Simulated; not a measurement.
# Cu2Ti4S8, PBE: a self-consistent calculation at fixed positions

Program: an electronic-structure code (development build), plane waves with its own PAW datasets. The cell matches entry 4311684 of the Crystallography Open Database, at 0.976 times its volume per atom.

## Input

Lengths are in Å, energies in eV and positions fractional. Keys for the starting density, mixing and convergence are left out.

```yaml
crystal:
  lattice:
    - [0.0, 4.96297475, 4.96297475]
    - [4.96297475, 0.0, 4.96297475]
    - [4.96297475, 4.96297475, 0.0]
  atoms:
    - { symbol: Cu, position: [0.125, 0.125, 0.125] }
    - { symbol: Cu, position: [0.875, 0.875, 0.875] }
    - { symbol: Ti, position: [0.5, 0.5, 0.5] }
    - { symbol: Ti, position: [0.0, 0.5, 0.5] }
    - { symbol: Ti, position: [0.5, 0.5, 0.0] }
    - { symbol: Ti, position: [0.5, 0.0, 0.5] }
    - { symbol: S, position: [0.25525, 0.25525, 0.25525] }
    - { symbol: S, position: [0.26575, 0.74475, 0.74475] }
    - { symbol: S, position: [0.25525, 0.25525, 0.73425] }
    - { symbol: S, position: [0.74475, 0.26575, 0.74475] }
    - { symbol: S, position: [0.73425, 0.25525, 0.25525] }
    - { symbol: S, position: [0.74475, 0.74475, 0.74475] }
    - { symbol: S, position: [0.25525, 0.73425, 0.25525] }
    - { symbol: S, position: [0.74475, 0.74475, 0.26575] }
kpoints:
  mp_grid: { grid: [3, 3, 3], shift: [0.0, 0.0, 0.0] }
magnetization:
  spin_polarized: true
scf:
  occupations: { method: fermi_dirac }
hamiltonian:
  pseudopotentials: { kind: paw }
  xc: pbe
basis:
  ecutwfc: 420
```

## Result

- Free energy: -30481.9908 eV per cell, -2177.2851 eV per atom (its zero depends on the PAW datasets)
- Energy extrapolated to zero smearing: -30481.8706 eV per cell
- Valence electrons: 134
- k-points at the start of the run: 4
- Spin: collinear, with every site's spin moment under 0.01 μB

Electrons near each atom are the smooth valence density's integral over a sphere (radii in Å: Cu 1.40, Ti 1.40, S 1.32). The spheres may overlap, only waves up to 11 Å⁻¹ are summed, and the values aren't ionic charges.

| Atom | Electrons |
|---|---|
| Cu 1 | 18.94 |
| Cu 2 | 18.94 |
| Ti 3 | 11.11 |
| Ti 4 | 11.11 |
| Ti 5 | 11.11 |
| Ti 6 | 11.11 |
| S 7 | 5.53 |
| S 8 | 5.53 |
| S 9 | 5.53 |
| S 10 | 5.53 |
| S 11 | 5.53 |
| S 12 | 5.53 |
| S 13 | 5.53 |
| S 14 | 5.53 |

Long-wave Fourier components of the smooth valence density, as its integral over the cell times exp(-iG·r), in electrons:

| h k l | d, Å | Re | Im |
|---|---|---|---|
| 0 0 1 | 5.731 | 2.51 | 0.00 |
| 0 1 0 | 5.731 | 2.51 | 0.00 |
| 1 0 0 | 5.731 | 2.51 | 0.00 |
| 1 1 1 | 5.731 | -2.51 | 0.00 |
| 0 1 -1 | 3.509 | 31.0 | 0.00 |
| 1 0 -1 | 3.509 | 31.0 | 0.00 |
| 1 1 2 | 3.509 | -31.0 | 0.00 |
| 1 2 1 | 3.509 | -31.0 | 0.00 |
| 1 -1 0 | 3.509 | 31.0 | 0.00 |
| 2 1 1 | 3.509 | -31.0 | 0.00 |
| 0 1 2 | 2.993 | -34.6 | 0.00 |
| 0 2 1 | 2.993 | -34.6 | 0.00 |
| 1 0 2 | 2.993 | -34.6 | 0.00 |
| 1 1 -1 | 2.993 | 34.6 | 0.00 |

This state isn't known to be the ground state.
